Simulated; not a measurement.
# CuHg2Ti, PBE: a self-consistent calculation at fixed positions

Program: an electronic-structure code (development build), plane waves with its own PAW datasets. The cell is disordered. It was generated, and needn't be a real material.

## Input

Lengths are in Å, energies in eV and positions fractional. Keys for the starting density, mixing and convergence are left out.

```yaml
crystal:
  lattice:
    - [4.025039, -0.665125, 1.076392]
    - [0.029376, 3.836774, 0.704347]
    - [0.027145, 0.153119, 4.304132]
  atoms:
    - { symbol: Cu, position: [0.580022, 0.078783, 0.626009] }
    - { symbol: Hg, position: [0.964396, 0.650215, 0.500424] }
    - { symbol: Hg, position: [0.542254, 0.616711, 0.191694] }
    - { symbol: Ti, position: [0.048941, 0.230411, 0.02691] }
kpoints:
  mp_grid: { grid: [5, 5, 5], shift: [0.0, 0.5, 0.0] }
magnetization:
  spin_polarized: false
scf:
  occupations: { method: fermi_dirac }
  lower_state_search: "off"
hamiltonian:
  pseudopotentials: { kind: paw }
  xc: pbe
basis:
  ecutwfc: 420
```

## Result

- Free energy: -36748.8355 eV per cell, -9187.2089 eV per atom (its zero depends on the PAW datasets)
- Energy extrapolated to zero smearing: -36748.7782 eV per cell
- Valence electrons: 71
- k-points at the start of the run: 63
- Spin: not polarised

Electrons near each atom are the smooth valence density's integral over a sphere (radii in Å: Cu 1.40, Hg 1.40, Ti 1.40). The spheres may overlap, only waves up to 11 Å⁻¹ are summed, and the values aren't ionic charges.

| Atom | Electrons |
|---|---|
| Cu 1 | 18.81 |
| Hg 2 | 19.18 |
| Hg 3 | 19.06 |
| Ti 4 | 10.92 |

Long-wave Fourier components of the smooth valence density, as its integral over the cell times exp(-iG·r), in electrons:

| h k l | d, Å | Re | Im |
|---|---|---|---|
| 0 0 1 | 4.031 | -12.4 | -4.08 |
| 1 0 0 | 4.023 | -5.64 | 12.5 |
| 0 1 0 | 3.756 | -4.37 | 5.59 |
| 1 0 1 | 3.368 | -3.48 | -7.77 |
| 0 1 1 | 3.174 | 7.74 | 8.35 |
| 1 -1 0 | 3.006 | -5.33 | 0.86 |
| 1 1 1 | 2.601 | -3.43 | -35.2 |
| 1 1 0 | 2.543 | -10.6 | 3.17 |
| 1 0 -1 | 2.511 | 2.42 | -7.86 |
| 0 1 -1 | 2.458 | -13.9 | -22.5 |
| 1 -1 1 | 2.424 | 23.8 | -1.96 |
| 1 -1 -1 | 2.395 | 13.5 | 33.8 |
| 1 0 2 | 2.052 | 24.7 | 12.4 |
| 2 0 1 | 2.048 | -2.34 | -3.59 |

This state isn't known to be the ground state.
